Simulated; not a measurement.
# Cd2Au2S4Cs2, revPBE0: a self-consistent calculation at fixed positions

Program: an electronic-structure code (development build), plane waves with its own PAW datasets. The cell is strained, with displaced atoms. It was generated, and needn't be a real material.

## Input

Lengths are in Å, energies in eV and positions fractional. Keys for the starting density, mixing and convergence are left out.

```yaml
crystal:
  lattice:
    - [6.618188, -0.015862, -0.010028]
    - [3.326027, -7.041483, 0.01022]
    - [0.009195, 0.013086, -6.050181]
  atoms:
    - { symbol: Cd, position: [0.783992, 0.992896, 0.482438] }
    - { symbol: Cd, position: [0.275247, 0.005661, 0.500938] }
    - { symbol: Au, position: [0.50587, 0.994171, 0.995197] }
    - { symbol: Au, position: [0.007892, 0.990936, 0.011712] }
    - { symbol: S, position: [0.635294, 0.763127, 0.737235] }
    - { symbol: S, position: [0.931399, 0.193928, 0.709379] }
    - { symbol: S, position: [0.400026, 0.194307, 0.282164] }
    - { symbol: S, position: [0.095536, 0.787919, 0.264844] }
    - { symbol: Cs, position: [0.253871, 0.499229, 0.765558] }
    - { symbol: Cs, position: [0.763888, 0.497789, 0.205967] }
kpoints:
  mp_grid: { grid: [2, 2, 2], shift: [0, 0, 0] }
magnetization:
  spin_polarized: false
scf:
  occupations: { method: methfessel_paxton, width: 0.028 }
hamiltonian:
  pseudopotentials: { kind: paw }
  xc: revpbe0
basis:
  ecutwfc: 420
```

## Result

The hybrid ran on the mesh above. Its free energy and density were then corrected to a 3×3×3 mesh, by adding the change that a revPBE run showed between the two meshes.

- Free energy: -57822.9873 eV per cell, -5782.2987 eV per atom (its zero depends on the PAW datasets)
- Valence electrons: 120
- k-points at the start of the run: 8
- Spin: not polarised

Electrons near each atom are the smooth valence density's integral over a sphere (radii in Å: Cd 1.40, Au 1.40, S 1.32, Cs 1.40). The spheres may overlap, only waves up to 11 Å⁻¹ are summed, and the values aren't ionic charges.

| Atom | Electrons |
|---|---|
| Cd 1 | 18.75 |
| Cd 2 | 18.78 |
| Au 3 | 18.10 |
| Au 4 | 18.18 |
| S 5 | 5.43 |
| S 6 | 5.47 |
| S 7 | 5.56 |
| S 8 | 5.71 |
| Cs 9 | 6.69 |
| Cs 10 | 6.70 |

Long-wave Fourier components of the smooth valence density, as its integral over the cell times exp(-iG·r), in electrons:

| h k l | d, Å | Re | Im |
|---|---|---|---|
| 0 1 0 | 7.033 | 62.3 | 2.17 |
| 0 0 1 | 6.050 | -2.81 | -2.38 |
| 1 1 0 | 6.000 | -1.74 | -0.19 |
| 1 0 0 | 5.977 | 2.69 | -0.30 |
| 0 1 -1 | 4.596 | -5.08 | 5.62 |
| 0 1 1 | 4.577 | -5.27 | -0.86 |
| 1 1 1 | 4.262 | 2.58 | -2.12 |
| 1 0 1 | 4.262 | 0.89 | -0.73 |
| 1 1 -1 | 4.258 | -2.18 | 1.08 |
| 1 0 -1 | 4.242 | -3.19 | 2.65 |
| 1 2 0 | 3.835 | -1.89 | 1.02 |
| 1 -1 0 | 3.817 | 3.67 | -1.50 |
| 0 2 0 | 3.517 | 52.1 | 0.61 |
| 2 1 0 | 3.309 | 17.9 | 7.34 |

This state isn't known to be the ground state.
